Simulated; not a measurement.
# Os3Tb3Ga9, PBE: a self-consistent calculation at fixed positions

Program: an electronic-structure code (development build), plane waves with its own PAW datasets. The cell is strained, with displaced atoms. It was generated, and needn't be a real material.

## Input

Lengths are in Å, energies in eV and positions fractional. Keys for the starting density, mixing and convergence are left out.

```yaml
crystal:
  lattice:
    - [6.35325, -9.0e-06, 0.008761]
    - [-9.0e-06, 6.35062, 0.00493]
    - [0.008761, 0.00493, 6.359755]
  atoms:
    - { symbol: Os, position: [0.048783, 0.485921, 0.50048] }
    - { symbol: Os, position: [0.471736, 0.980374, 0.498151] }
    - { symbol: Os, position: [0.500489, 0.499402, 0.006173] }
    - { symbol: Tb, position: [0.510321, 0.966701, 0.010685] }
    - { symbol: Tb, position: [0.976127, 0.494264, 0.004572] }
    - { symbol: Tb, position: [0.01937, 0.982919, 0.437465] }
    - { symbol: Ga, position: [0.027526, 0.004766, 0.011212] }
    - { symbol: Ga, position: [0.264286, 0.288036, 0.28948] }
    - { symbol: Ga, position: [0.679922, 0.316862, 0.29462] }
    - { symbol: Ga, position: [0.710877, 0.73437, 0.30731] }
    - { symbol: Ga, position: [0.305628, 0.709647, 0.336289] }
    - { symbol: Ga, position: [0.283858, 0.696904, 0.693109] }
    - { symbol: Ga, position: [0.712448, 0.716678, 0.685841] }
    - { symbol: Ga, position: [0.714338, 0.284317, 0.690969] }
    - { symbol: Ga, position: [0.289806, 0.302021, 0.669154] }
kpoints:
  mp_grid: { grid: [3, 3, 3], shift: [0.5, 0.5, 0.5] }
magnetization:
  spin_polarized: false
scf:
  occupations: { method: fermi_dirac }
  lower_state_search: "off"
hamiltonian:
  pseudopotentials: { kind: paw }
  xc: pbe
basis:
  ecutwfc: 420
```

## Result

- Free energy: -98018.8110 eV per cell, -6534.5874 eV per atom (its zero depends on the PAW datasets)
- Energy extrapolated to zero smearing: -98017.6489 eV per cell
- Valence electrons: 222
- k-points at the start of the run: 14
- Spin: not polarised

Electrons near each atom are the smooth valence density's integral over a sphere (radii in Å: Os 1.40, Tb 1.40, Ga 1.40). The spheres may overlap, only waves up to 11 Å⁻¹ are summed, and the values aren't ionic charges.

| Atom | Electrons |
|---|---|
| Os 1 | 15.30 |
| Os 2 | 15.18 |
| Os 3 | 14.80 |
| Tb 4 | 16.99 |
| Tb 5 | 16.97 |
| Tb 6 | 17.23 |
| Ga 7 | 11.88 |
| Ga 8 | 12.69 |
| Ga 9 | 12.33 |
| Ga 10 | 12.52 |
| Ga 11 | 12.94 |
| Ga 12 | 12.71 |
| Ga 13 | 12.27 |
| Ga 14 | 12.18 |
| Ga 15 | 12.68 |

Long-wave Fourier components of the smooth valence density, as its integral over the cell times exp(-iG·r), in electrons:

| h k l | d, Å | Re | Im |
|---|---|---|---|
| 0 0 1 | 6.360 | -19.5 | -10.3 |
| 1 0 0 | 6.353 | -10.2 | -7.89 |
| 0 1 0 | 6.351 | -10.4 | 5.68 |
| 1 0 1 | 4.501 | -7.91 | 8.15 |
| 0 1 1 | 4.497 | -7.61 | -9.79 |
| 1 -1 0 | 4.492 | -7.30 | 4.73 |
| 1 1 0 | 4.492 | -11.5 | -6.62 |
| 0 1 -1 | 4.490 | -6.93 | 4.72 |
| 1 0 -1 | 4.489 | -5.72 | 14.6 |
| 1 1 1 | 3.674 | -1.73 | -8.02 |
| 1 -1 1 | 3.670 | -1.22 | -11.6 |
| 1 -1 -1 | 3.667 | 3.84 | 6.16 |
| 1 1 -1 | 3.663 | 4.54 | -3.93 |
| 0 0 2 | 3.180 | 17.9 | 1.07 |

This state isn't known to be the ground state.
